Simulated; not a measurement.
# Se4K4Na4, r2SCAN: a self-consistent calculation at fixed positions

Program: an electronic-structure code (development build), plane waves with its own PAW datasets. The cell is a slab in vacuum. It was generated, and needn't be a real material.

## Input

Lengths are in Å, energies in eV and positions fractional. Keys for the starting density, mixing and convergence are left out.

```yaml
crystal:
  lattice:
    - [4.917941, 0.0, 0.0]
    - [-0.167438, 9.023048, 0.0]
    - [0.0, 0.0, 24.21627591]
  atoms:
    - { symbol: Se, position: [0.262724, 0.87614, 0.57700418] }
    - { symbol: Se, position: [0.746312, 0.386853, 0.54293806] }
    - { symbol: Se, position: [0.243115, 0.604579, 0.39632576] }
    - { symbol: Se, position: [0.748109, 0.110528, 0.36977924] }
    - { symbol: K, position: [0.216704, 0.174864, 0.47342176] }
    - { symbol: K, position: [0.757546, 0.678335, 0.63548899] }
    - { symbol: K, position: [0.221696, 0.309802, 0.6489964] }
    - { symbol: K, position: [0.762103, 0.793214, 0.46801579] }
    - { symbol: Na, position: [0.247828, 0.565052, 0.5187673] }
    - { symbol: Na, position: [0.721751, 0.07502, 0.5937722] }
    - { symbol: Na, position: [0.251576, 0.916032, 0.3510036] }
    - { symbol: Na, position: [0.74956, 0.417092, 0.41794046] }
kpoints:
  mp_grid: { grid: [4, 2, 1], shift: [0.0, 0.5, 0.0] }
magnetization:
  spin_polarized: false
scf:
  occupations: { method: fermi_dirac, width: 0.0285 }
  lower_state_search: "off"
hamiltonian:
  pseudopotentials: { kind: paw }
  xc: r2scan
efield:
  axis: 3
  dipole_correction: true
basis:
  ecutwfc: 500
```

## Result

- Free energy: -34047.8821 eV per cell, -2837.3235 eV per atom (its zero depends on the PAW datasets)
- Energy extrapolated to zero smearing: -34047.8666 eV per cell
- Valence electrons: 136
- k-points at the start of the run: 4
- Spin: not polarised

Electrons near each atom are the smooth valence density's integral over a sphere (radii in Å: Se 1.40, K 1.40, Na 1.40). The spheres may overlap, only waves up to 11 Å⁻¹ are summed, and the values aren't ionic charges.

| Atom | Electrons |
|---|---|
| Se 1 | 14.96 |
| Se 2 | 14.98 |
| Se 3 | 14.92 |
| Se 4 | 14.87 |
| K 5 | 7.82 |
| K 6 | 7.82 |
| K 7 | 7.80 |
| K 8 | 7.82 |
| Na 9 | 8.25 |
| Na 10 | 8.21 |
| Na 11 | 8.16 |
| Na 12 | 8.22 |

Long-wave Fourier components of the smooth valence density, as the integral over the cell of the density times exp(-iG·r), in electrons:

| h k l | d, Å | Re | Im |
|---|---|---|---|
| 0 0 1 | 24.216 | -111 | -4.81 |
| 0 0 2 | 12.108 | 51.5 | 5.21 |
| 0 1 0 | 9.023 | -2.06 | 0.20 |
| 0 1 1 | 8.455 | 5.06 | -4.76 |
| 0 1 -1 | 8.455 | 4.89 | 3.63 |
| 0 0 3 | 8.072 | 7.18 | 1.09 |
| 0 1 2 | 7.235 | -10.7 | 1.44 |
| 0 1 -2 | 7.235 | -12.1 | 0.05 |
| 0 0 4 | 6.054 | -36.8 | -11.8 |
| 0 1 3 | 6.016 | 14.4 | 10.3 |
| 0 1 -3 | 6.016 | 17.6 | -8.96 |
| 0 1 4 | 5.027 | -13.6 | -20.7 |
| 0 1 -4 | 5.027 | -15.6 | 13.7 |
| 1 0 0 | 4.917 | 1.11 | 0.20 |

This state isn't known to be the ground state.
